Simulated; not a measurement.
# N2SbTh2, PBEsol: a self-consistent calculation at fixed positions

Program: an electronic-structure code (development build), plane waves with its own PAW datasets. The cell is strained, with displaced atoms. It was generated, and needn't be a real material.

## Input

Lengths are in Å, energies in eV and positions fractional. Keys for the starting density, mixing and convergence are left out.

```yaml
crystal:
  lattice:
    - [-0.151494, 4.119608, -0.080627]
    - [3.967301, -0.151494, -0.037343]
    - [1.97048, 2.119165, -6.690379]
  atoms:
    - { symbol: "N", position: [0.239776, 0.735522, 0.525528] }
    - { symbol: "N", position: [0.748576, 0.308939, 0.497892] }
    - { symbol: Sb, position: [0.00276, 0.985272, 0.010246] }
    - { symbol: Th, position: [0.323035, 0.347529, 0.280948] }
    - { symbol: Th, position: [0.653644, 0.672591, 0.686018] }
kpoints:
  mp_grid: { grid: [5, 5, 3], shift: [0.0, 0.0, 0.0] }
magnetization:
  spin_polarized: false
scf:
  occupations: { method: fermi_dirac }
  lower_state_search: "off"
hamiltonian:
  pseudopotentials: { kind: paw }
  xc: pbesol
basis:
  ecutwfc: 420
```

## Result

- Free energy: -33283.5025 eV per cell, -6656.7005 eV per atom (its zero depends on the PAW datasets)
- Energy extrapolated to zero smearing: -33283.4530 eV per cell
- Valence electrons: 49
- k-points at the start of the run: 38
- Spin: not polarised

Electrons near each atom are the smooth valence density's integral over a sphere (radii in Å: N 1.02, Sb 1.40, Th 1.40). The spheres may overlap, only waves up to 11 Å⁻¹ are summed, and the values aren't ionic charges.

| Atom | Electrons |
|---|---|
| N 1 | 4.82 |
| N 2 | 4.85 |
| Sb 3 | 13.19 |
| Th 4 | 8.54 |
| Th 5 | 8.76 |

Long-wave Fourier components of the smooth valence density, as its integral over the cell times exp(-iG·r), in electrons:

| h k l | d, Å | Re | Im |
|---|---|---|---|
| 0 0 1 | 6.626 | -1.64 | -0.69 |
| 1 0 1 | 3.970 | 3.39 | -2.39 |
| 1 0 0 | 3.879 | 5.09 | -0.58 |
| 0 1 1 | 3.815 | 4.24 | -0.30 |
| 0 1 0 | 3.771 | 2.84 | 1.65 |
| 0 0 2 | 3.313 | 9.37 | -3.97 |
| 1 0 2 | 3.072 | 15.0 | 0.80 |
| 0 1 2 | 2.979 | 15.4 | 0.75 |
| 1 -1 0 | 2.964 | 9.56 | -1.13 |
| 1 0 -1 | 2.949 | 15.2 | 0.11 |
| 0 1 -1 | 2.918 | 17.7 | 0.07 |
| 1 1 1 | 2.749 | 8.13 | 1.94 |
| 1 -1 1 | 2.720 | 12.4 | -1.15 |
| 1 -1 -1 | 2.692 | 12.2 | 1.09 |

This state isn't known to be the ground state.
